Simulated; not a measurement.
# Ag5Te6, r2SCAN: a self-consistent calculation at fixed positions

Program: an electronic-structure code (development build), plane waves with its own PAW datasets. The cell is a crystal's, with a point defect. It was generated, and needn't be a real material.

## Input

Lengths are in Å, energies in eV and positions fractional. Keys for the starting density, mixing and convergence are left out.

```yaml
crystal:
  lattice:
    - [4.034498, 6.758922, 0.156489]
    - [-3.937851, 6.703122, 0.088955]
    - [0.050561, 0.106094, 5.374885]
  atoms:
    - { symbol: Ag, position: [0.981171, 0.005782, 0.984582] }
    - { symbol: Ag, position: [0.502798, 0.498462, 0.464138] }
    - { symbol: Ag, position: [0.997019, 0.488295, 0.54221] }
    - { symbol: Te, position: [0.178535, 0.677159, 0.735195] }
    - { symbol: Te, position: [0.164909, 0.214839, 0.750699] }
    - { symbol: Te, position: [0.68514, 0.139036, 0.748566] }
    - { symbol: Te, position: [0.816908, 0.321728, 0.261534] }
    - { symbol: Te, position: [0.332291, 0.814043, 0.232498] }
    - { symbol: Te, position: [0.847285, 0.809116, 0.234041] }
    - { symbol: Ag, position: [0.320081, 0.307371, 0.238744] }
    - { symbol: Ag, position: [0.68194, 0.63454, 0.720715] }
kpoints:
  mp_grid: { grid: [3, 3, 4], shift: [0.5, 0.0, 0.0] }
magnetization:
  spin_polarized: false
scf:
  occupations: { method: methfessel_paxton, width: 0.0187 }
  lower_state_search: "off"
hamiltonian:
  pseudopotentials: { kind: paw }
  xc: r2scan
basis:
  ecutwfc: 500
```

## Result

- Free energy: -79981.6109 eV per cell, -7271.0555 eV per atom (its zero depends on the PAW datasets)
- Energy extrapolated to zero smearing: -79981.6108 eV per cell
- Valence electrons: 191
- k-points at the start of the run: 19
- Spin: not polarised

Electrons near each atom are the smooth valence density's integral over a sphere (radii in Å: Ag 1.40, Te 1.40). The spheres may overlap, only waves up to 11 Å⁻¹ are summed, and the values aren't ionic charges.

| Atom | Electrons |
|---|---|
| Ag 1 | 18.48 |
| Ag 2 | 18.50 |
| Ag 3 | 18.71 |
| Te 4 | 14.10 |
| Te 5 | 14.34 |
| Te 6 | 14.09 |
| Te 7 | 14.20 |
| Te 8 | 14.09 |
| Te 9 | 14.08 |
| Ag 10 | 17.87 |
| Ag 11 | 18.06 |

Long-wave Fourier components of the smooth valence density, as the integral over the cell of the density times exp(-iG·r), in electrons:

| h k l | d, Å | Re | Im |
|---|---|---|---|
| 1 0 0 | 6.899 | 17.3 | 3.06 |
| 0 1 0 | 6.817 | -24.5 | -3.83 |
| 1 1 0 | 6.727 | 12.7 | 0.03 |
| 0 0 1 | 5.372 | -16.9 | 2.10 |
| 1 0 1 | 4.311 | 7.84 | 7.53 |
| 1 1 1 | 4.277 | 18.5 | 0.02 |
| 0 1 1 | 4.228 | 44.0 | -2.74 |
| 0 1 -1 | 4.210 | 51.2 | 2.15 |
| 1 0 -1 | 4.169 | 22.4 | -12.1 |
| 1 1 -1 | 4.122 | 9.43 | 11.2 |
| 1 -1 0 | 3.985 | 20.5 | 2.32 |
| 2 1 0 | 3.931 | -9.16 | 9.90 |
| 1 2 0 | 3.886 | 21.4 | 22.2 |
| 2 0 0 | 3.450 | -11.5 | 5.14 |

This state isn't known to be the ground state.
